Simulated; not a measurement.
# Tb2Mn4, PBE: a self-consistent calculation at fixed positions

Program: an electronic-structure code (development build), plane waves with its own PAW datasets. The cell is a slab in vacuum. It was generated, and needn't be a real material.

## Input

Lengths are in Å, energies in eV and positions fractional. Keys for the starting density, mixing and convergence are left out.

```yaml
crystal:
  lattice:
    - [5.510053, 0.0, 0.0]
    - [2.762198, -4.754093, 0.0]
    - [0.0, 0.0, 20.02758878]
  atoms:
    - { symbol: Tb, position: [0.206091, 0.1982, 0.52222236], spin: 6.0 }
    - { symbol: Tb, position: [0.502214, 0.47161, 0.57558545], spin: 6.0 }
    - { symbol: Mn, position: [0.656403, 0.678159, 0.42441455], spin: 4.5 }
    - { symbol: Mn, position: [0.684444, 0.168012, 0.43313679], spin: 4.5 }
    - { symbol: Mn, position: [0.873911, 0.783864, 0.54944743], spin: 4.5 }
    - { symbol: Mn, position: [0.197195, 0.665504, 0.42811693], spin: 4.5 }
kpoints:
  mp_grid: { grid: [4, 4, 1], shift: [0.5, 0.5, 0.0] }
magnetization:
  spin_polarized: true
scf:
  occupations: { method: methfessel_paxton, width: 0.0498 }
hamiltonian:
  pseudopotentials: { kind: paw }
  xc: pbe
efield:
  axis: 3
  dipole_correction: true
basis:
  ecutwfc: 420
```

## Result

- Free energy: -35476.2949 eV per cell, -5912.7158 eV per atom (its zero depends on the PAW datasets)
- Energy extrapolated to zero smearing: -35476.2956 eV per cell
- Valence electrons: 98
- k-points at the start of the run: 8
- Spin: collinear
- Total spin moment of the cell: about 5.5 μB

Electrons near each atom are the smooth valence density's integral over a sphere (radii in Å: Tb 1.40, Mn 1.40). The spheres may overlap, only waves up to 11 Å⁻¹ are summed, and the values aren't ionic charges. The spin moments are the program's own, from other spheres that don't overlap.

| Atom | Electrons | Spin moment, μB |
|---|---|---|
| Tb 1 | 16.81 | 6.04 |
| Tb 2 | 16.79 | 5.91 |
| Mn 3 | 13.96 | 3.88 |
| Mn 4 | 14.04 | -3.63 |
| Mn 5 | 14.04 | -3.69 |
| Mn 6 | 14.05 | -3.56 |

Long-wave Fourier components of the smooth valence density, as its integral over the cell times exp(-iG·r), in electrons:

| h k l | d, Å | Re | Im |
|---|---|---|---|
| 0 0 1 | 20.028 | -89.5 | -3.65 |
| 0 0 2 | 10.014 | 66.4 | 5.87 |
| 0 0 3 | 6.676 | -35.3 | -5.62 |
| 0 0 4 | 5.007 | 3.99 | 2.62 |
| 1 1 0 | 4.771 | 4.74 | 13.6 |
| 1 0 0 | 4.764 | -9.90 | 4.90 |
| 0 1 0 | 4.754 | -12.9 | 6.79 |
| 1 1 1 | 4.641 | -2.74 | -13.1 |
| 1 1 -1 | 4.641 | -2.94 | -11.2 |
| 1 0 1 | 4.635 | 11.3 | -3.58 |
| 1 0 -1 | 4.635 | 4.47 | -3.71 |
| 0 1 1 | 4.626 | 15.5 | -7.62 |
| 0 1 -1 | 4.626 | 5.97 | -2.87 |
| 1 1 2 | 4.307 | -2.57 | 10.8 |

This state isn't known to be the ground state. An open f shell has many self-consistent states, and a run often ends in a higher one.
